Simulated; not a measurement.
# Al6Ni4La2, PBE: a self-consistent calculation at fixed positions

Program: an electronic-structure code (development build), plane waves with its own PAW datasets. The cell is strained, with displaced atoms. It was generated, and needn't be a real material.

## Input

Lengths are in Å, energies in eV and positions fractional. Keys for the starting density, mixing and convergence are left out.

```yaml
crystal:
  lattice:
    - [4.918632, 3.803771, 0.022965]
    - [4.981796, -3.885793, 0.027676]
    - [-0.025574, 0.00309, -5.121859]
  atoms:
    - { symbol: Al, position: [0.477847, 0.926635, 0.748159] }
    - { symbol: Al, position: [0.558038, 0.081616, 0.22799] }
    - { symbol: Al, position: [0.910862, 0.441287, 0.263699] }
    - { symbol: Al, position: [0.132634, 0.485286, 0.729789] }
    - { symbol: Ni, position: [0.239584, 0.194094, 0.981728] }
    - { symbol: Ni, position: [0.827022, 0.789256, 0.464264] }
    - { symbol: Ni, position: [0.766174, 0.775254, 0.005716] }
    - { symbol: Ni, position: [0.220256, 0.206948, 0.529131] }
    - { symbol: Al, position: [0.063652, 0.966893, 0.735208] }
    - { symbol: Al, position: [0.976262, 0.00185, 0.281961] }
    - { symbol: La, position: [0.686952, 0.311805, 0.742965] }
    - { symbol: La, position: [0.303816, 0.646238, 0.218026] }
kpoints:
  mp_grid: { grid: [3, 3, 4], shift: [0.5, 0.5, 0.0] }
magnetization:
  spin_polarized: false
scf:
  occupations: { method: fermi_dirac }
  lower_state_search: "off"
hamiltonian:
  pseudopotentials: { kind: paw }
  xc: pbe
basis:
  ecutwfc: 420
```

## Result

- Free energy: -39087.3621 eV per cell, -3257.2802 eV per atom (its zero depends on the PAW datasets)
- Energy extrapolated to zero smearing: -39087.2605 eV per cell
- Valence electrons: 112
- k-points at the start of the run: 19
- Spin: not polarised

Electrons near each atom are the smooth valence density's integral over a sphere (radii in Å: Al 1.40, Ni 1.38, La 1.40). The spheres may overlap, only waves up to 11 Å⁻¹ are summed, and the values aren't ionic charges.

| Atom | Electrons |
|---|---|
| Al 1 | 2.57 |
| Al 2 | 2.46 |
| Al 3 | 2.35 |
| Al 4 | 2.82 |
| Ni 5 | 18.12 |
| Ni 6 | 18.07 |
| Ni 7 | 17.86 |
| Ni 8 | 18.25 |
| Al 9 | 2.63 |
| Al 10 | 2.91 |
| La 11 | 8.34 |
| La 12 | 8.35 |

Long-wave Fourier components of the smooth valence density, as its integral over the cell times exp(-iG·r), in electrons:

| h k l | d, Å | Re | Im |
|---|---|---|---|
| 0 1 0 | 6.121 | 12.5 | -0.81 |
| 1 0 0 | 6.024 | 10.8 | -2.35 |
| 0 0 1 | 5.122 | 1.04 | 0.82 |
| 1 1 0 | 4.949 | -44.0 | 3.67 |
| 0 1 -1 | 3.942 | -17.2 | 0.34 |
| 0 1 1 | 3.914 | 15.9 | 3.65 |
| 1 0 -1 | 3.912 | -8.14 | 2.14 |
| 1 0 1 | 3.892 | -8.20 | -1.33 |
| 1 -1 0 | 3.844 | 50.2 | -7.01 |
| 1 1 -1 | 3.577 | -9.39 | -3.97 |
| 1 1 1 | 3.541 | 2.52 | -5.91 |
| 1 -1 1 | 3.076 | 5.61 | 2.00 |
| 1 -1 -1 | 3.073 | -5.98 | 1.97 |
| 0 2 0 | 3.061 | -48.9 | -5.50 |

This state isn't known to be the ground state.
